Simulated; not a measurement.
# Ni8B2Pr2, r2SCAN: a self-consistent calculation at fixed positions

Program: an electronic-structure code (development build), plane waves with its own PAW datasets. The cell is a known structure type with other elements put in, at an estimated volume. It was generated, and needn't be a real material.

## Input

Lengths are in Å, energies in eV and positions fractional. Keys for the starting density, mixing and convergence are left out.

```yaml
crystal:
  lattice:
    - [5.129728, 0.0, 0.0]
    - [-2.564864, 4.442477, 0.0]
    - [0.0, 0.0, 6.903784]
  atoms:
    - { symbol: Ni, position: [0.3333, 0.6667, 0.0] }
    - { symbol: Ni, position: [0.6666, 0.3333, 0.0] }
    - { symbol: B, position: [0.3333, 0.6667, 0.5] }
    - { symbol: B, position: [0.6666, 0.3333, 0.5] }
    - { symbol: Ni, position: [0.5, 0.0, 0.286] }
    - { symbol: Ni, position: [0.5, 0.5, 0.286] }
    - { symbol: Ni, position: [0.0, 0.5, 0.286] }
    - { symbol: Ni, position: [0.0, 0.5, 0.714] }
    - { symbol: Ni, position: [0.5, 0.5, 0.714] }
    - { symbol: Ni, position: [0.5, 0.0, 0.714] }
    - { symbol: Pr, position: [0.0, 0.0, 0.0] }
    - { symbol: Pr, position: [0.0, 0.0, 0.5] }
kpoints:
  mp_grid: { grid: [4, 4, 3], shift: [0.0, 0.0, 0.0] }
magnetization:
  spin_polarized: false
scf:
  occupations: { method: fermi_dirac, width: 0.0104 }
  lower_state_search: standard
hamiltonian:
  pseudopotentials: { kind: paw }
  xc: r2scan
basis:
  ecutwfc: 500
```

## Result

- Free energy: -60974.7608 eV per cell, -5081.2301 eV per atom (its zero depends on the PAW datasets)
- Energy extrapolated to zero smearing: -60974.7539 eV per cell
- Valence electrons: 176
- k-points at the start of the run: 14
- Spin: not polarised

Electrons near each atom are the smooth valence density's integral over a sphere (radii in Å: Ni 1.38, B 1.15, Pr 1.40). The spheres may overlap, only waves up to 11 Å⁻¹ are summed, and the values aren't ionic charges.

| Atom | Electrons |
|---|---|
| Ni 1 | 17.71 |
| Ni 2 | 17.71 |
| B 3 | 2.92 |
| B 4 | 2.92 |
| Ni 5 | 17.99 |
| Ni 6 | 17.98 |
| Ni 7 | 17.98 |
| Ni 8 | 17.98 |
| Ni 9 | 17.98 |
| Ni 10 | 17.99 |
| Pr 11 | 10.46 |
| Pr 12 | 10.43 |

Long-wave Fourier components of the smooth valence density, as its integral over the cell times exp(-iG·r), in electrons:

| h k l | d, Å | Re | Im |
|---|---|---|---|
| 0 0 1 | 6.904 | 5.96 | 0.00 |
| 0 1 0 | 4.442 | -32.3 | 0.00 |
| 1 0 0 | 4.442 | -32.3 | -0.01 |
| 1 -1 0 | 4.442 | -32.3 | -0.01 |
| 0 1 1 | 3.736 | -6.44 | 0.00 |
| 0 1 -1 | 3.736 | -6.44 | 0.00 |
| 1 0 1 | 3.736 | -6.45 | 0.00 |
| 1 0 -1 | 3.736 | -6.45 | 0.00 |
| 1 -1 1 | 3.736 | -6.45 | 0.00 |
| 1 -1 -1 | 3.736 | -6.45 | 0.00 |
| 0 0 2 | 3.452 | -32.4 | 0.00 |
| 0 1 2 | 2.726 | 18.8 | 0.00 |
| 0 1 -2 | 2.726 | 18.8 | 0.00 |
| 1 0 2 | 2.726 | 18.8 | 0.00 |

This state isn't known to be the ground state.
